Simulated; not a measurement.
# Pb4Te4Be6, r2SCAN: a self-consistent calculation at fixed positions

Program: an electronic-structure code (development build), plane waves with its own PAW datasets. The cell is a known structure type with other elements put in, at an estimated volume. It was generated, and needn't be a real material.

## Input

Lengths are in Å, energies in eV and positions fractional. Keys for the starting density, mixing and convergence are left out.

```yaml
crystal:
  lattice:
    - [8.246826, 0.0, 0.0]
    - [0.0, 5.694904, 0.0]
    - [0.0, 0.0, 6.058574]
  atoms:
    - { symbol: Pb, position: [0.25, 0.75, 0.8069] }
    - { symbol: Pb, position: [0.75, 0.25, 0.1931] }
    - { symbol: Pb, position: [0.25, 0.25, 0.2571] }
    - { symbol: Pb, position: [0.75, 0.75, 0.7429] }
    - { symbol: Te, position: [0.9558, 0.25, 0.6656] }
    - { symbol: Te, position: [0.5442, 0.25, 0.6656] }
    - { symbol: Te, position: [0.4558, 0.75, 0.3344] }
    - { symbol: Te, position: [0.0442, 0.75, 0.3344] }
    - { symbol: Be, position: [0.25, 0.25, 0.7826] }
    - { symbol: Be, position: [0.75, 0.75, 0.2174] }
    - { symbol: Be, position: [0.0, 0.0, 0.0] }
    - { symbol: Be, position: [0.5, 0.5, 0.0] }
    - { symbol: Be, position: [0.5, 0.0, 0.0] }
    - { symbol: Be, position: [0.0, 0.5, 0.0] }
kpoints:
  mp_grid: { grid: [3, 3, 3], shift: [0.0, 0.5, 0.5] }
magnetization:
  spin_polarized: false
scf:
  occupations: { method: cold, width: 0.0738 }
  lower_state_search: "off"
hamiltonian:
  pseudopotentials: { kind: paw }
  xc: r2scan
basis:
  ecutwfc: 500
```

## Result

- Free energy: -76217.2541 eV per cell, -5444.0896 eV per atom (its zero depends on the PAW datasets)
- Energy extrapolated to zero smearing: -76217.2562 eV per cell
- Valence electrons: 132
- k-points at the start of the run: 8
- Spin: not polarised

Electrons near each atom are the smooth valence density's integral over a sphere (radii in Å: Pb 1.40, Te 1.40, Be 1.31). The spheres may overlap, only waves up to 11 Å⁻¹ are summed, and the values aren't ionic charges.

| Atom | Electrons |
|---|---|
| Pb 1 | 12.10 |
| Pb 2 | 12.10 |
| Pb 3 | 12.00 |
| Pb 4 | 12.00 |
| Te 5 | 14.21 |
| Te 6 | 14.21 |
| Te 7 | 14.21 |
| Te 8 | 14.21 |
| Be 9 | 1.61 |
| Be 10 | 1.61 |
| Be 11 | 1.69 |
| Be 12 | 1.69 |
| Be 13 | 1.69 |
| Be 14 | 1.69 |

Long-wave Fourier components of the smooth valence density, as its integral over the cell times exp(-iG·r), in electrons:

| h k l | d, Å | Re | Im |
|---|---|---|---|
| 0 0 1 | 6.059 | -14.2 | 0.00 |
| 1 0 1 | 4.883 | -10.9 | 0.00 |
| 1 0 -1 | 4.883 | 10.9 | 0.00 |
| 1 1 0 | 4.686 | 11.5 | 0.00 |
| 1 -1 0 | 4.686 | -11.5 | 0.00 |
| 0 1 1 | 4.149 | 4.65 | 0.00 |
| 0 1 -1 | 4.149 | -4.65 | 0.00 |
| 2 0 0 | 4.123 | 3.10 | 0.00 |
| 1 1 1 | 3.707 | 0.70 | 0.00 |
| 1 1 -1 | 3.707 | 0.70 | 0.00 |
| 1 -1 1 | 3.707 | -0.70 | 0.00 |
| 1 -1 -1 | 3.707 | -0.70 | 0.00 |
| 2 0 1 | 3.409 | -20.5 | 0.00 |
| 2 0 -1 | 3.409 | -20.5 | 0.00 |

This state isn't known to be the ground state.
